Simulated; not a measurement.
# Gd3Ag3Ge3, PBEsol: a self-consistent calculation at fixed positions

Program: an electronic-structure code (development build), plane waves with its own PAW datasets. The cell matches entry 1509361 of the Crystallography Open Database, at 1.007 times its volume per atom.

## Input

Lengths are in Å, energies in eV and positions fractional. Keys for the starting density, mixing and convergence are left out.

```yaml
crystal:
  lattice:
    - [7.18290773, 0.0, 0.0]
    - [-3.59145387, 6.22058215, 0.0]
    - [0.0, 0.0, 4.24444548]
  atoms:
    - { symbol: Gd, position: [0.41674, 0.0, 0.0] }
    - { symbol: Gd, position: [0.58326, 0.58326, 0.0] }
    - { symbol: Gd, position: [0.0, 0.41674, 0.0] }
    - { symbol: Ag, position: [0.75131, 0.0, 0.5] }
    - { symbol: Ag, position: [0.24869, 0.24869, 0.5] }
    - { symbol: Ag, position: [0.0, 0.75131, 0.5] }
    - { symbol: Ge, position: [0.6667, 0.3333, 0.5] }
    - { symbol: Ge, position: [0.3333, 0.6667, 0.5] }
    - { symbol: Ge, position: [0.0, 0.0, 0.0] }
kpoints:
  mp_grid: { grid: [3, 3, 4], shift: [0.0, 0.0, 0.0] }
magnetization:
  spin_polarized: false
scf:
  occupations: { method: tetrahedron }
  lower_state_search: "off"
hamiltonian:
  pseudopotentials: { kind: paw }
  xc: pbesol
basis:
  ecutwfc: 420
```

## Result

- Free energy: -62994.2094 eV per cell, -6999.3566 eV per atom (its zero depends on the PAW datasets)
- Valence electrons: 153
- k-points at the start of the run: 12
- Spin: not polarised

Electrons near each atom are the smooth valence density's integral over a sphere (radii in Å: Gd 1.40, Ag 1.40, Ge 1.40). The spheres may overlap, only waves up to 11 Å⁻¹ are summed, and the values aren't ionic charges.

| Atom | Electrons |
|---|---|
| Gd 1 | 15.87 |
| Gd 2 | 15.87 |
| Gd 3 | 15.87 |
| Ag 4 | 18.08 |
| Ag 5 | 18.09 |
| Ag 6 | 18.08 |
| Ge 7 | 13.08 |
| Ge 8 | 13.08 |
| Ge 9 | 13.00 |

Long-wave Fourier components of the smooth valence density, as its integral over the cell times exp(-iG·r), in electrons:

| h k l | d, Å | Re | Im |
|---|---|---|---|
| 0 1 0 | 6.221 | 6.02 | 0.00 |
| 1 0 0 | 6.221 | 6.02 | 0.00 |
| 1 -1 0 | 6.221 | 6.00 | 0.00 |
| 0 0 1 | 4.244 | -17.4 | 0.00 |
| 1 1 0 | 3.591 | 3.29 | 5.56 |
| 1 -2 0 | 3.591 | 3.29 | 5.56 |
| 2 -1 0 | 3.591 | 3.29 | -5.56 |
| 0 1 1 | 3.506 | -1.80 | 0.00 |
| 0 1 -1 | 3.506 | -1.80 | 0.00 |
| 1 0 1 | 3.506 | -1.80 | 0.00 |
| 1 0 -1 | 3.506 | -1.80 | 0.00 |
| 1 -1 1 | 3.506 | -1.79 | 0.00 |
| 1 -1 -1 | 3.506 | -1.79 | 0.00 |
| 0 2 0 | 3.110 | 8.63 | 0.00 |

This state isn't known to be the ground state.
